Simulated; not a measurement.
# Fe3F8ClPb4, PBE: a self-consistent calculation at fixed positions

Program: an electronic-structure code (development build), plane waves with its own PAW datasets. The cell is a known structure type with other elements put in, at an estimated volume. It was generated, and needn't be a real material.

## Input

Lengths are in Å, energies in eV and positions fractional. Keys for the starting density, mixing and convergence are left out.

```yaml
crystal:
  lattice:
    - [3.996204, 0.0, 0.0]
    - [0.0, 3.996204, 0.0]
    - [0.0, 0.0, 15.625539]
  atoms:
    - { symbol: Fe, position: [0.0, 0.0, 0.5] }
    - { symbol: F, position: [0.0, 0.5, 0.5] }
    - { symbol: F, position: [0.5, 0.0, 0.5] }
    - { symbol: Cl, position: [0.0, 0.0, 0.0] }
    - { symbol: Pb, position: [0.5, 0.5, 0.1201] }
    - { symbol: Pb, position: [0.5, 0.5, 0.8799] }
    - { symbol: Pb, position: [0.5, 0.5, 0.3802] }
    - { symbol: Pb, position: [0.5, 0.5, 0.6198] }
    - { symbol: Fe, position: [0.0, 0.0, 0.244] }
    - { symbol: Fe, position: [0.0, 0.0, 0.756] }
    - { symbol: F, position: [0.0, 0.0, 0.37] }
    - { symbol: F, position: [0.0, 0.0, 0.63] }
    - { symbol: F, position: [0.0, 0.5, 0.212] }
    - { symbol: F, position: [0.5, 0.0, 0.212] }
    - { symbol: F, position: [0.0, 0.5, 0.788] }
    - { symbol: F, position: [0.5, 0.0, 0.788] }
kpoints:
  mp_grid: { grid: [5, 5, 2], shift: [0.0, 0.0, 0.0] }
magnetization:
  spin_polarized: false
scf:
  occupations: { method: fermi_dirac }
  lower_state_search: "off"
hamiltonian:
  pseudopotentials: { kind: paw }
  xc: pbe
basis:
  ecutwfc: 420
```

## Result

- Free energy: -68606.0948 eV per cell, -4287.8809 eV per atom (its zero depends on the PAW datasets)
- Energy extrapolated to zero smearing: -68605.7927 eV per cell
- Valence electrons: 167
- k-points at the start of the run: 12
- Spin: not polarised

Electrons near each atom are the smooth valence density's integral over a sphere (radii in Å: Fe 1.40, F 0.96, Cl 1.28, Pb 1.40). The spheres may overlap, only waves up to 11 Å⁻¹ are summed, and the values aren't ionic charges.

| Atom | Electrons |
|---|---|
| Fe 1 | 16.05 |
| F 2 | 6.73 |
| F 3 | 6.73 |
| Cl 4 | 6.14 |
| Pb 5 | 11.82 |
| Pb 6 | 11.82 |
| Pb 7 | 11.82 |
| Pb 8 | 11.82 |
| Fe 9 | 15.73 |
| Fe 10 | 15.73 |
| F 11 | 6.71 |
| F 12 | 6.71 |
| F 13 | 6.71 |
| F 14 | 6.71 |
| F 15 | 6.71 |
| F 16 | 6.71 |

Long-wave Fourier components of the smooth valence density, as its integral over the cell times exp(-iG·r), in electrons:

| h k l | d, Å | Re | Im |
|---|---|---|---|
| 0 0 1 | 15.626 | -24.6 | 0.00 |
| 0 0 2 | 7.813 | -16.8 | 0.00 |
| 0 0 3 | 5.208 | -31.4 | 0.00 |
| 0 1 0 | 3.996 | 18.3 | 0.00 |
| 1 0 0 | 3.996 | 18.3 | 0.00 |
| 0 0 4 | 3.906 | 20.3 | 0.00 |
| 0 1 1 | 3.872 | -15.4 | 0.00 |
| 0 1 -1 | 3.872 | -15.4 | 0.00 |
| 1 0 1 | 3.872 | -15.4 | 0.00 |
| 1 0 -1 | 3.872 | -15.4 | 0.00 |
| 0 1 2 | 3.558 | -11.0 | 0.00 |
| 0 1 -2 | 3.558 | -11.0 | 0.00 |
| 1 0 2 | 3.558 | -11.0 | 0.00 |
| 1 0 -2 | 3.558 | -11.0 | 0.00 |

This state isn't known to be the ground state.
